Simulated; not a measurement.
# GaNa, a composed functional: a self-consistent calculation at fixed positions

Program: an electronic-structure code (development build), plane waves with its own PAW datasets. The cell is a known structure type with other elements put in, at an estimated volume. It was generated, and needn't be a real material.

## Input

Lengths are in Å, energies in eV and positions fractional. Keys for the starting density, mixing and convergence are left out.

```yaml
crystal:
  lattice:
    - [3.271958, 0.0, 0.0]
    - [0.0, 3.271958, 0.0]
    - [0.0, 0.0, 3.271958]
  atoms:
    - { symbol: Ga, position: [0.0, 0.0, 0.0] }
    - { symbol: Na, position: [0.5, 0.5, 0.5] }
kpoints:
  mp_grid: { grid: [4, 4, 4], shift: [0, 0, 0] }
magnetization:
  spin_polarized: false
scf:
  occupations: { method: gaussian, width: 0.2453 }
hamiltonian:
  pseudopotentials: { kind: paw }
  xc:
    exchange: pbe
    correlation: pbe
    exx: [{ coeff: 0.363, omega: 0.838 }, { coeff: 0.045 }]
basis:
  ecutwfc: 420
```

## Result

The hybrid ran on the mesh above. Its free energy and density were then corrected to a 6×6×6 mesh, by adding the change that a PBE run showed between the two meshes.

- Free energy: -5269.3149 eV per cell, -2634.6575 eV per atom (its zero depends on the PAW datasets)
- Valence electrons: 22
- k-points at the start of the run: 10
- Spin: not polarised

Electrons near each atom are the smooth valence density's integral over a sphere (radii in Å: Ga 1.40, Na 1.40). The spheres may overlap, only waves up to 11 Å⁻¹ are summed, and the values aren't ionic charges.

| Atom | Electrons |
|---|---|
| Ga 1 | 11.80 |
| Na 2 | 8.62 |

Long-wave Fourier components of the smooth valence density, as its integral over the cell times exp(-iG·r), in electrons:

| h k l | d, Å | Re | Im |
|---|---|---|---|
| 0 0 1 | 3.272 | 2.60 | 0.00 |
| 0 1 0 | 3.272 | 2.60 | 0.00 |
| 1 0 0 | 3.272 | 2.60 | 0.00 |
| 0 1 1 | 2.314 | 13.6 | 0.00 |
| 0 1 -1 | 2.314 | 13.6 | 0.00 |
| 1 0 1 | 2.314 | 13.6 | 0.00 |
| 1 0 -1 | 2.314 | 13.6 | 0.00 |
| 1 1 0 | 2.314 | 13.6 | 0.00 |
| 1 -1 0 | 2.314 | 13.6 | 0.00 |
| 1 1 1 | 1.889 | 1.51 | 0.00 |
| 1 1 -1 | 1.889 | 1.51 | 0.00 |
| 1 -1 1 | 1.889 | 1.51 | 0.00 |
| 1 -1 -1 | 1.889 | 1.51 | 0.00 |
| 0 0 2 | 1.636 | 10.4 | 0.00 |

This state isn't known to be the ground state.
